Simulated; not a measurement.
# Fe2Sb2, r2SCAN: a self-consistent calculation at fixed positions

Program: an electronic-structure code (development build), plane waves with its own PAW datasets. The cell is a slab in vacuum. It was generated, and needn't be a real material.

## Input

Lengths are in Å, energies in eV and positions fractional. Keys for the starting density, mixing and convergence are left out.

```yaml
crystal:
  lattice:
    - [6.763706, 0.0, 0.0]
    - [1.061691, -3.936163, 0.0]
    - [0.0, 0.0, 19.00296907]
  atoms:
    - { symbol: Fe, position: [0.903526, 0.923917, 0.45910876] }
    - { symbol: Fe, position: [0.281814, 0.705324, 0.55270148] }
    - { symbol: Sb, position: [0.183734, 0.303208, 0.44729852] }
    - { symbol: Sb, position: [0.648446, 0.562825, 0.47973587] }
kpoints:
  mp_grid: { grid: [3, 5, 1], shift: [0.0, 0.5, 0.0] }
magnetization:
  spin_polarized: false
scf:
  occupations: { method: methfessel_paxton, width: 0.0327 }
  lower_state_search: "off"
hamiltonian:
  pseudopotentials: { kind: paw }
  xc: r2scan
efield:
  axis: 3
  dipole_correction: true
  amplitude: 0.283
basis:
  ecutwfc: 500
```

## Result

- Free energy: -21961.3194 eV per cell, -5490.3299 eV per atom (its zero depends on the PAW datasets)
- Energy extrapolated to zero smearing: -21961.3200 eV per cell
- Valence electrons: 62
- k-points at the start of the run: 8
- Spin: not polarised

Electrons near each atom are the smooth valence density's integral over a sphere (radii in Å: Fe 1.40, Sb 1.40). The spheres may overlap, only waves up to 11 Å⁻¹ are summed, and the values aren't ionic charges.

| Atom | Electrons |
|---|---|
| Fe 1 | 15.31 |
| Fe 2 | 15.02 |
| Sb 3 | 12.96 |
| Sb 4 | 13.00 |

Long-wave Fourier components of the smooth valence density, as its integral over the cell times exp(-iG·r), in electrons:

| h k l | d, Å | Re | Im |
|---|---|---|---|
| 0 0 1 | 19.003 | -58.9 | -5.64 |
| 0 0 2 | 9.502 | 50.3 | 10.4 |
| 1 0 0 | 6.530 | 6.72 | -7.34 |
| 0 0 3 | 6.334 | -37.9 | -13.7 |
| 1 0 1 | 6.176 | -2.06 | 1.56 |
| 1 0 -1 | 6.176 | -10.3 | 10.9 |
| 1 0 2 | 5.382 | -3.16 | 5.42 |
| 1 0 -2 | 5.382 | 12.7 | -11.9 |
| 0 0 4 | 4.751 | 24.0 | 15.5 |
| 1 0 3 | 4.547 | 8.33 | -12.4 |
| 1 0 -3 | 4.547 | -13.8 | 10.4 |
| 0 1 0 | 3.936 | -5.46 | 12.4 |
| 0 1 1 | 3.854 | 0.12 | -13.6 |
| 0 1 -1 | 3.854 | 10.4 | -10.3 |

This state isn't known to be the ground state.
